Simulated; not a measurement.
# Ga2Ca2, HSE06: a self-consistent calculation at fixed positions

Program: an electronic-structure code (development build), plane waves with its own PAW datasets. The cell is a known structure type with other elements put in, at an estimated volume, with no exact symmetry. It was generated, and needn't be a real material.

## Input

Lengths are in Å, energies in eV and positions fractional. Keys for the starting density, mixing and convergence are left out.

```yaml
crystal:
  lattice:
    - [4.57442284, -0.05125535, -0.04266288]
    - [2.34746756, -5.40416814, 0.01528117]
    - [0.03735984, 0.02727289, -4.06290757]
  atoms:
    - { symbol: Ga, position: [0.34336, 0.2107, 0.788777] }
    - { symbol: Ga, position: [0.522119, 0.877166, 0.239177] }
    - { symbol: Ca, position: [0.127113, 0.741008, 0.722631] }
    - { symbol: Ca, position: [0.831892, 0.298973, 0.301072] }
kpoints:
  mp_grid: { grid: [3, 2, 3], shift: [0, 0, 0] }
magnetization:
  spin_polarized: false
scf:
  occupations: { method: fermi_dirac }
hamiltonian:
  pseudopotentials: { kind: paw }
  xc: hse06
basis:
  ecutwfc: 420
```

## Result

The hybrid ran on the mesh above. Its free energy and density were then corrected to a 4×4×5 mesh, by adding the change that a PBE run showed between the two meshes.

- Free energy: -11203.6600 eV per cell, -2800.9150 eV per atom (its zero depends on the PAW datasets)
- Valence electrons: 46
- k-points at the start of the run: 10
- Spin: not polarised

Electrons near each atom are the smooth valence density's integral over a sphere (radii in Å: Ga 1.40, Ca 1.40). The spheres may overlap, only waves up to 11 Å⁻¹ are summed, and the values aren't ionic charges.

| Atom | Electrons |
|---|---|
| Ga 1 | 12.03 |
| Ga 2 | 12.00 |
| Ca 3 | 8.42 |
| Ca 4 | 8.45 |

Long-wave Fourier components of the smooth valence density, as its integral over the cell times exp(-iG·r), in electrons:

| h k l | d, Å | Re | Im |
|---|---|---|---|
| 0 1 0 | 5.377 | 8.14 | -2.77 |
| 1 1 0 | 4.243 | -9.03 | -2.74 |
| 1 0 0 | 4.175 | -7.98 | -6.29 |
| 0 0 1 | 4.062 | -0.07 | -0.03 |
| 0 1 -1 | 3.263 | -2.75 | 2.18 |
| 0 1 1 | 3.220 | 6.05 | -4.19 |
| 1 1 1 | 2.952 | -20.4 | 0.04 |
| 1 0 1 | 2.945 | 13.6 | 2.74 |
| 1 1 -1 | 2.917 | 11.6 | 1.84 |
| 1 0 -1 | 2.879 | -19.9 | -7.71 |
| 1 2 0 | 2.853 | -9.52 | 1.16 |
| 1 -1 0 | 2.791 | -8.51 | -1.92 |
| 0 2 0 | 2.689 | -16.5 | 6.88 |
| 1 2 1 | 2.335 | -17.7 | 3.83 |

This state isn't known to be the ground state.
